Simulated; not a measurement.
# B2Sn5Rh6, PBE: a self-consistent calculation at fixed positions

Program: an electronic-structure code (development build), plane waves with its own PAW datasets. The cell matches entry 1510817 of the Crystallography Open Database, at 1.011 times its volume per atom.

## Input

Lengths are in Å, energies in eV and positions fractional. Keys for the starting density, mixing and convergence are left out.

```yaml
crystal:
  lattice:
    - [3.286167, 5.691804, 0.0]
    - [-3.286167, 5.691804, 0.0]
    - [0.0, 0.0, 5.593912]
  atoms:
    - { symbol: B, position: [0.0, 0.0, 0.5] }
    - { symbol: Sn, position: [0.0, 0.5982, 0.0] }
    - { symbol: Sn, position: [0.5982, 0.4018, 0.0] }
    - { symbol: Sn, position: [0.4018, 0.0, 0.0] }
    - { symbol: B, position: [0.0, 0.0, 0.0] }
    - { symbol: Sn, position: [0.3333, 0.3334, 0.5] }
    - { symbol: Sn, position: [0.6667, 0.6666, 0.5] }
    - { symbol: Rh, position: [0.2551, 0.7449, 0.2542] }
    - { symbol: Rh, position: [0.7449, 0.0, 0.7458] }
    - { symbol: Rh, position: [0.0, 0.2551, 0.2542] }
    - { symbol: Rh, position: [0.2551, 0.7449, 0.7458] }
    - { symbol: Rh, position: [0.7449, 0.0, 0.2542] }
    - { symbol: Rh, position: [0.0, 0.2551, 0.7458] }
kpoints:
  mp_grid: { grid: [3, 3, 3], shift: [0.0, 0.0, 0.0] }
magnetization:
  spin_polarized: false
scf:
  occupations: { method: fermi_dirac }
  lower_state_search: "off"
hamiltonian:
  pseudopotentials: { kind: paw }
  xc: pbe
basis:
  ecutwfc: 420
```

## Result

- Free energy: -68855.9658 eV per cell, -5296.6128 eV per atom (its zero depends on the PAW datasets)
- Energy extrapolated to zero smearing: -68855.8869 eV per cell
- Valence electrons: 178
- k-points at the start of the run: 8
- Spin: not polarised

Electrons near each atom are the smooth valence density's integral over a sphere (radii in Å: B 1.15, Sn 1.40, Rh 1.40). The spheres may overlap, only waves up to 11 Å⁻¹ are summed, and the values aren't ionic charges.

| Atom | Electrons |
|---|---|
| B 1 | 3.10 |
| Sn 2 | 12.43 |
| Sn 3 | 12.43 |
| Sn 4 | 12.43 |
| B 5 | 3.11 |
| Sn 6 | 12.24 |
| Sn 7 | 12.24 |
| Rh 8 | 16.57 |
| Rh 9 | 16.56 |
| Rh 10 | 16.57 |
| Rh 11 | 16.57 |
| Rh 12 | 16.56 |
| Rh 13 | 16.57 |

Long-wave Fourier components of the smooth valence density, as its integral over the cell times exp(-iG·r), in electrons:

| h k l | d, Å | Re | Im |
|---|---|---|---|
| 0 1 0 | 5.692 | 13.4 | 0.00 |
| 1 0 0 | 5.692 | 13.4 | 0.00 |
| 1 1 0 | 5.692 | 13.4 | 0.00 |
| 0 0 1 | 5.594 | 9.19 | 0.00 |
| 0 1 1 | 3.990 | 3.06 | 0.00 |
| 0 1 -1 | 3.990 | 3.06 | 0.00 |
| 1 0 1 | 3.990 | 3.05 | 0.00 |
| 1 0 -1 | 3.990 | 3.05 | 0.00 |
| 1 1 1 | 3.990 | 3.05 | 0.00 |
| 1 1 -1 | 3.990 | 3.05 | 0.00 |
| 1 -1 0 | 3.286 | -15.4 | 29.1 |
| 1 2 0 | 3.286 | -15.4 | 29.1 |
| 2 1 0 | 3.286 | -15.4 | -29.1 |
| 0 2 0 | 2.846 | -12.8 | 0.00 |

This state isn't known to be the ground state.
